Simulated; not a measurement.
# YB12, a composed functional: a self-consistent calculation at fixed positions

Program: an electronic-structure code (development build), plane waves with its own PAW datasets. The cell matches entry 2310102 of the Crystallography Open Database, at 0.993 times its volume per atom.

## Input

Lengths are in Å, energies in eV and positions fractional. Keys for the starting density, mixing and convergence are left out.

```yaml
crystal:
  lattice:
    - [0.0, 3.74087733, 3.74087733]
    - [3.74087733, 0.0, 3.74087733]
    - [3.74087733, 3.74087733, 0.0]
  atoms:
    - { symbol: "Y", position: [0.0, 0.0, 0.0] }
    - { symbol: B, position: [0.8412, 0.5, 0.5] }
    - { symbol: B, position: [0.8412, 0.5, 0.1588] }
    - { symbol: B, position: [0.5, 0.8412, 0.1588] }
    - { symbol: B, position: [0.5, 0.8412, 0.5] }
    - { symbol: B, position: [0.1588, 0.5, 0.5] }
    - { symbol: B, position: [0.5, 0.1588, 0.5] }
    - { symbol: B, position: [0.5, 0.1588, 0.8412] }
    - { symbol: B, position: [0.1588, 0.5, 0.8412] }
    - { symbol: B, position: [0.1588, 0.8412, 0.5] }
    - { symbol: B, position: [0.5, 0.5, 0.8412] }
    - { symbol: B, position: [0.5, 0.5, 0.1588] }
    - { symbol: B, position: [0.8412, 0.1588, 0.5] }
kpoints:
  mp_grid: { grid: [4, 4, 4], shift: [0.0, 0.0, 0.0] }
magnetization:
  spin_polarized: false
scf:
  occupations: { method: fermi_dirac }
  lower_state_search: "off"
hamiltonian:
  pseudopotentials: { kind: paw }
  xc: { exchange: { rpw86: 0.38, pbe: 0.62 }, correlation: pbe }
basis:
  ecutwfc: 420
```

## Result

- Free energy: -5749.1931 eV per cell, -442.2456 eV per atom (its zero depends on the PAW datasets)
- Energy extrapolated to zero smearing: -5749.1425 eV per cell
- Valence electrons: 47
- k-points at the start of the run: 8
- Spin: not polarised

Electrons near each atom are the smooth valence density's integral over a sphere (radii in Å: Y 1.40, B 1.15). The spheres may overlap, only waves up to 11 Å⁻¹ are summed, and the values aren't ionic charges.

| Atom | Electrons |
|---|---|
| Y 1 | 9.07 |
| B 2 | 3.44 |
| B 3 | 3.44 |
| B 4 | 3.44 |
| B 5 | 3.44 |
| B 6 | 3.44 |
| B 7 | 3.44 |
| B 8 | 3.44 |
| B 9 | 3.44 |
| B 10 | 3.44 |
| B 11 | 3.44 |
| B 12 | 3.44 |
| B 13 | 3.44 |

Long-wave Fourier components of the smooth valence density, as its integral over the cell times exp(-iG·r), in electrons:

| h k l | d, Å | Re | Im |
|---|---|---|---|
| 0 0 1 | 4.320 | 1.67 | 0.00 |
| 0 1 0 | 4.320 | 1.67 | 0.00 |
| 1 0 0 | 4.320 | 1.67 | 0.00 |
| 1 1 1 | 4.320 | 1.67 | 0.00 |
| 0 1 1 | 3.741 | 5.84 | 0.00 |
| 1 0 1 | 3.741 | 5.84 | 0.00 |
| 1 1 0 | 3.741 | 5.84 | 0.00 |
| 0 1 -1 | 2.645 | 0.81 | 0.00 |
| 1 0 -1 | 2.645 | 0.81 | 0.00 |
| 1 1 2 | 2.645 | 0.81 | 0.00 |
| 1 2 1 | 2.645 | 0.81 | 0.00 |
| 1 -1 0 | 2.645 | 0.81 | 0.00 |
| 2 1 1 | 2.645 | 0.81 | 0.00 |
| 0 1 2 | 2.256 | 5.83 | 0.00 |

This state isn't known to be the ground state.
